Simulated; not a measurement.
# Te6Si6, PBE: a self-consistent calculation at fixed positions

Program: an electronic-structure code (development build), plane waves with its own PAW datasets. The cell is a known structure type with other elements put in, then strained and with its atoms displaced. It was generated, and needn't be a real material.

## Input

Lengths are in Å, energies in eV and positions fractional. Keys for the starting density, mixing and convergence are left out.

```yaml
crystal:
  lattice:
    - [0.013222, 3.962717, 0.080254]
    - [8.354945, -1.953137, -0.133669]
    - [-2.397057, -0.207808, -9.613149]
  atoms:
    - { symbol: Te, position: [0.45089, 0.926854, 0.17786] }
    - { symbol: Te, position: [0.528329, 0.081448, 0.833728] }
    - { symbol: Te, position: [0.157319, 0.317253, 0.542241] }
    - { symbol: Te, position: [0.868859, 0.690366, 0.451428] }
    - { symbol: Si, position: [0.763169, 0.515067, 0.198528] }
    - { symbol: Si, position: [0.245124, 0.480156, 0.788181] }
    - { symbol: Si, position: [0.443422, 0.877935, 0.425407] }
    - { symbol: Si, position: [0.571853, 0.122983, 0.594371] }
    - { symbol: Te, position: [0.14985, 0.316626, 0.175189] }
    - { symbol: Te, position: [0.840857, 0.680918, 0.832121] }
    - { symbol: Si, position: [0.864678, 0.723558, 0.088614] }
    - { symbol: Si, position: [0.161499, 0.274221, 0.921164] }
kpoints:
  mp_grid: { grid: [5, 3, 2], shift: [0.0, 0.5, 0.0] }
magnetization:
  spin_polarized: false
scf:
  occupations: { method: fermi_dirac }
  lower_state_search: "off"
hamiltonian:
  pseudopotentials: { kind: paw }
  xc: pbe
basis:
  ecutwfc: 420
```

## Result

- Free energy: -45689.3890 eV per cell, -3807.4491 eV per atom (its zero depends on the PAW datasets)
- Energy extrapolated to zero smearing: -45689.2593 eV per cell
- Valence electrons: 120
- k-points at the start of the run: 16
- Spin: not polarised

Electrons near each atom are the smooth valence density's integral over a sphere (radii in Å: Te 1.40, Si 1.40). The spheres may overlap, only waves up to 11 Å⁻¹ are summed, and the values aren't ionic charges.

| Atom | Electrons |
|---|---|
| Te 1 | 14.14 |
| Te 2 | 14.21 |
| Te 3 | 14.14 |
| Te 4 | 14.17 |
| Si 5 | 3.48 |
| Si 6 | 3.43 |
| Si 7 | 3.41 |
| Si 8 | 3.37 |
| Te 9 | 14.22 |
| Te 10 | 14.21 |
| Si 11 | 3.48 |
| Si 12 | 3.47 |

Long-wave Fourier components of the smooth valence density, as its integral over the cell times exp(-iG·r), in electrons:

| h k l | d, Å | Re | Im |
|---|---|---|---|
| 0 0 1 | 9.633 | 1.49 | -1.15 |
| 0 1 0 | 8.136 | -0.50 | -0.62 |
| 0 1 -1 | 7.073 | 8.07 | -0.06 |
| 0 1 1 | 5.610 | 11.8 | -1.03 |
| 0 0 2 | 4.817 | -6.08 | 1.68 |
| 0 1 -2 | 4.641 | 10.5 | 0.00 |
| 0 2 -1 | 4.103 | -16.0 | -2.36 |
| 0 2 0 | 4.068 | -18.1 | -0.08 |
| 1 -1 0 | 3.851 | 0.20 | -2.49 |
| 1 0 0 | 3.845 | 3.82 | -2.20 |
| 0 1 2 | 3.780 | -27.5 | 0.64 |
| 1 0 -1 | 3.693 | -0.79 | 2.65 |
| 1 -1 1 | 3.594 | 1.77 | -0.14 |
| 1 -1 -1 | 3.558 | -21.7 | -2.32 |

This state isn't known to be the ground state.
